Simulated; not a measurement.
# CsCrF3, a composed functional: a self-consistent calculation at fixed positions

Program: an electronic-structure code (development build), plane waves with its own PAW datasets. The cell is a known structure type with other elements put in, at an estimated volume. It was generated, and needn't be a real material.

## Input

Lengths are in Å, energies in eV and positions fractional. Keys for the starting density, mixing and convergence are left out.

```yaml
crystal:
  lattice:
    - [4.38366292, 0.0, 0.0]
    - [0.0, 4.38366292, 0.0]
    - [0.0, 0.0, 4.38366292]
  atoms:
    - { symbol: Cs, position: [0.0, 0.0, 0.0], spin: 0.0 }
    - { symbol: Cr, position: [0.5, 0.5, 0.5], spin: 3.0 }
    - { symbol: F, position: [0.0, 0.5, 0.5], spin: 0.0 }
    - { symbol: F, position: [0.5, 0.0, 0.5], spin: 0.0 }
    - { symbol: F, position: [0.5, 0.5, 0.0], spin: 0.0 }
kpoints:
  mp_grid: { grid: [4, 4, 4], shift: [0, 0, 0] }
magnetization:
  spin_polarized: true
scf:
  occupations: { method: fermi_dirac }
hamiltonian:
  pseudopotentials: { kind: paw }
  xc: { preset: r2scan0, exx: 0.341 }
basis:
  ecutwfc: 500
```

## Result

- Free energy: -11500.7450 eV per cell, -2300.1490 eV per atom (its zero depends on the PAW datasets)
- Energy extrapolated to zero smearing: -11500.7450 eV per cell
- Valence electrons: 44
- k-points at the start of the run: 10
- Spin: collinear
- Total spin moment of the cell: about 4.0 μB

Electrons near each atom are the smooth valence density's integral over a sphere (radii in Å: Cs 1.40, Cr 1.40, F 0.96). The spheres may overlap, only waves up to 11 Å⁻¹ are summed, and the values aren't ionic charges. The spin moments are the program's own, from other spheres that don't overlap.

| Atom | Electrons | Spin moment, μB |
|---|---|---|
| Cs 1 | 6.71 | 0.00 |
| Cr 2 | 12.79 | 3.40 |
| F 3 | 6.77 | 0.04 |
| F 4 | 6.77 | 0.04 |
| F 5 | 6.76 | 0.00 |

Long-wave Fourier components of the smooth valence density, as the integral over the cell of the density times exp(-iG·r), in electrons:

| h k l | d, Å | Re | Im |
|---|---|---|---|
| 0 0 1 | 4.384 | -12.4 | 0.00 |
| 0 1 0 | 4.384 | -12.3 | 0.00 |
| 1 0 0 | 4.384 | -12.3 | 0.00 |
| 0 1 1 | 3.100 | 7.05 | 0.00 |
| 0 1 -1 | 3.100 | 7.05 | 0.00 |
| 1 0 1 | 3.100 | 7.05 | 0.00 |
| 1 0 -1 | 3.100 | 7.05 | 0.00 |
| 1 1 0 | 3.100 | 6.95 | 0.00 |
| 1 -1 0 | 3.100 | 6.95 | 0.00 |
| 1 1 1 | 2.531 | 8.58 | 0.00 |
| 1 1 -1 | 2.531 | 8.58 | 0.00 |
| 1 -1 1 | 2.531 | 8.58 | 0.00 |
| 1 -1 -1 | 2.531 | 8.58 | 0.00 |
| 0 0 2 | 2.192 | 21.9 | 0.00 |

This state isn't known to be the ground state. A hybrid can settle in a wrong state on a partly filled d or f shell, so these values are doubtful.
